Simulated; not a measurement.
# EuCl, PBE with spin-orbit coupling: a self-consistent calculation at fixed positions

Program: an electronic-structure code (development build), plane waves with its own PAW datasets. The cell is a known structure type with other elements put in, then strained and with its atoms displaced. It was generated, and needn't be a real material.

## Input

Lengths are in Å, energies in eV and positions fractional. Keys for the starting density, mixing and convergence are left out.

```yaml
crystal:
  lattice:
    - [0.033266, 2.978642, 2.951645]
    - [3.115164, 0.0655, 2.919411]
    - [3.165442, 2.996685, 0.015223]
  atoms:
    - { symbol: Eu, position: [0.058853, 0.035768, 0.915319], spin: 7, spin_axis: [0.00793, 0.7103, 0.70386] }
    - { symbol: Cl, position: [0.484636, 0.562842, 0.47022] }
kpoints:
  mp_grid: { grid: [5, 5, 5], shift: [0.5, 0.5, 0.0] }
magnetization:
  noncollinear: true
  spin_orbit: true
scf:
  occupations: { method: methfessel_paxton, width: 0.2345 }
hamiltonian:
  pseudopotentials: { kind: paw_fr }
  xc: pbe
basis:
  ecutwfc: 420
```

## Result

- Free energy: -9858.2354 eV per cell, -4929.1177 eV per atom (its zero depends on the PAW datasets)
- Energy extrapolated to zero smearing: -9858.2352 eV per cell
- Valence electrons: 24
- k-points at the start of the run: 125
- Spin: spinor wavefunctions
- Total spin moment of the cell: about (-7.3, 0.8, 0.9) μB

Electrons near each atom are the smooth valence density's integral over a sphere (radii in Å: Eu 1.40, Cl 1.28). The spheres may overlap, only waves up to 11 Å⁻¹ are summed, and the values aren't ionic charges. The spin moments are the program's own, under a smooth weight round each atom that overlaps its neighbours', so an atom can show some of a neighbour's spin and they needn't add up to the total.

| Atom | Electrons | Spin moment (x, y, z), μB |
|---|---|---|
| Eu 1 | 14.87 | -6.42, 0.68, 0.78 |
| Cl 2 | 6.27 | -0.04, 0.01, 0.01 |

Long-wave Fourier components of the smooth valence density, as its integral over the cell times exp(-iG·r), in electrons:

| h k l | d, Å | Re | Im |
|---|---|---|---|
| 1 1 1 | 3.506 | 6.82 | -0.22 |
| 0 0 1 | 3.480 | 5.34 | 4.81 |
| 1 0 0 | 3.457 | 6.03 | -4.37 |
| 0 1 0 | 3.406 | 6.74 | -0.82 |
| 0 1 1 | 3.123 | 13.2 | 2.30 |
| 1 0 1 | 2.954 | 12.8 | 2.51 |
| 1 1 0 | 2.928 | 11.1 | -6.34 |
| 1 1 2 | 2.176 | 7.96 | 3.24 |
| 1 0 -1 | 2.142 | 5.91 | -5.42 |
| 1 2 1 | 2.129 | 7.88 | -2.72 |
| 1 -1 0 | 2.117 | 8.03 | -0.15 |
| 2 1 1 | 2.096 | 7.54 | -2.74 |
| 0 1 -1 | 2.063 | 5.91 | -5.20 |
| 0 1 2 | 1.876 | 2.56 | 4.05 |

This state isn't known to be the ground state.
